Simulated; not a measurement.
# BP, r2SCAN: a self-consistent calculation at fixed positions

Program: an electronic-structure code (development build), plane waves with its own PAW datasets. The system is an isolated atom, molecule or cluster in a periodic box.

## Input

Lengths are in Å, energies in eV and positions fractional. Keys for the starting density, mixing and convergence are left out.

```yaml
crystal:
  lattice:
    - [9.492016, 0.0, 0.0]
    - [0.0, 9.492016, 0.0]
    - [0.0, 0.0, 9.492016]
  atoms:
    - { symbol: B, position: [0.5, 0.5, 0.393100894], spin: 1.0 }
    - { symbol: P, position: [0.5, 0.5, 0.606899106], spin: 1.0 }
kpoints:
  mp_grid: { grid: [1, 1, 1], shift: [0.0, 0.0, 0.0] }
magnetization:
  spin_polarized: true
scf:
  occupations: { method: cold, width: 0.1128 }
hamiltonian:
  pseudopotentials: { kind: paw }
  xc: r2scan
basis:
  ecutwfc: 500
```

## Result

- Free energy: -909.1605 eV per cell, -454.5803 eV per atom (its zero depends on the PAW datasets)
- Energy extrapolated to zero smearing: -909.1605 eV per cell
- Valence electrons: 8
- k-points at the start of the run: 1 (the crystal's symmetry wasn't imposed)
- Spin: collinear
- Total spin moment of the cell: about 2.0 μB

Electrons near each atom are the smooth valence density's integral over a sphere (radii in Å: B 1.15, P 1.39). The spheres may overlap, only waves up to 11 Å⁻¹ are summed, and the values aren't ionic charges. The spin moments are the program's own, from other spheres that don't overlap.

| Atom | Electrons | Spin moment, μB |
|---|---|---|
| B 1 | 2.10 | 0.47 |
| P 2 | 4.04 | 0.31 |

Long-wave Fourier components of the smooth valence density, as its integral over the cell times exp(-iG·r), in electrons:

| h k l | d, Å | Re | Im |
|---|---|---|---|
| 0 0 1 | 9.492 | -5.69 | 1.18 |
| 0 1 0 | 9.492 | -7.18 | 0.00 |
| 1 0 0 | 9.492 | -7.18 | 0.00 |
| 0 1 1 | 6.712 | 5.11 | -1.02 |
| 0 1 -1 | 6.712 | 5.11 | 1.02 |
| 1 0 1 | 6.712 | 5.11 | -1.02 |
| 1 0 -1 | 6.712 | 5.11 | 1.02 |
| 1 1 0 | 6.712 | 6.32 | 0.00 |
| 1 -1 0 | 6.712 | 6.58 | 0.00 |
| 1 1 1 | 5.480 | -4.50 | 0.86 |
| 1 1 -1 | 5.480 | -4.50 | -0.86 |
| 1 -1 1 | 5.480 | -4.69 | 0.91 |
| 1 -1 -1 | 5.480 | -4.69 | -0.91 |
| 0 0 2 | 4.746 | 1.37 | -1.29 |

This state isn't known to be the ground state.
